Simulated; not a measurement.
# Sb3SeI, PBE: a self-consistent calculation at fixed positions

Program: an electronic-structure code (development build), plane waves with its own PAW datasets. The system is an isolated atom, molecule or cluster in a periodic box.

## Input

Lengths are in Å, energies in eV and positions fractional. Keys for the starting density, mixing and convergence are left out.

```yaml
crystal:
  lattice:
    - [14.254092, 0.0, 0.0]
    - [0.0, 16.016625, 0.0]
    - [0.0, 0.0, 12.880058]
  atoms:
    - { symbol: Sb, position: [0.365576032, 0.552434926, 0.595424603] }
    - { symbol: Sb, position: [0.634423968, 0.491847517, 0.51638509] }
    - { symbol: Sb, position: [0.438338707, 0.325346607, 0.539835097] }
    - { symbol: Se, position: [0.454104218, 0.46255682, 0.445844148] }
    - { symbol: I, position: [0.505269204, 0.674653393, 0.404575397] }
kpoints:
  mp_grid: { grid: [1, 1, 1], shift: [0.0, 0.0, 0.0] }
magnetization:
  spin_polarized: false
scf:
  occupations: { method: fermi_dirac }
  lower_state_search: "off"
hamiltonian:
  pseudopotentials: { kind: paw }
  xc: pbe
basis:
  ecutwfc: 420
```

## Result

- Free energy: -32430.4621 eV per cell, -6486.0924 eV per atom (its zero depends on the PAW datasets)
- Energy extrapolated to zero smearing: -32430.3300 eV per cell
- Valence electrons: 78
- k-points at the start of the run: 1
- Spin: not polarised

Electrons near each atom are the smooth valence density's integral over a sphere (radii in Å: Sb 1.40, Se 1.40, I 1.40). The spheres may overlap, only waves up to 11 Å⁻¹ are summed, and the values aren't ionic charges.

| Atom | Electrons |
|---|---|
| Sb 1 | 12.79 |
| Sb 2 | 12.78 |
| Sb 3 | 12.94 |
| Se 4 | 14.92 |
| I 5 | 14.99 |

Long-wave Fourier components of the smooth valence density, as its integral over the cell times exp(-iG·r), in electrons:

| h k l | d, Å | Re | Im |
|---|---|---|---|
| 0 1 0 | 16.017 | -57.9 | 2.26 |
| 1 0 0 | 14.254 | -64.5 | -9.35 |
| 0 0 1 | 12.880 | -68.5 | -1.43 |
| 1 1 0 | 10.648 | 43.8 | 3.91 |
| 1 -1 0 | 10.648 | 48.5 | 7.95 |
| 0 1 1 | 10.037 | 58.9 | -0.86 |
| 0 1 -1 | 10.037 | 43.6 | 1.94 |
| 1 0 1 | 9.556 | 61.5 | 11.6 |
| 1 0 -1 | 9.556 | 51.7 | 2.46 |
| 1 1 1 | 8.207 | -50.1 | -4.54 |
| 1 1 -1 | 8.207 | -26.6 | -4.22 |
| 1 -1 1 | 8.207 | -39.1 | -6.19 |
| 1 -1 -1 | 8.207 | -47.7 | -0.61 |
| 0 2 0 | 8.008 | 20.4 | -1.72 |

This state isn't known to be the ground state.
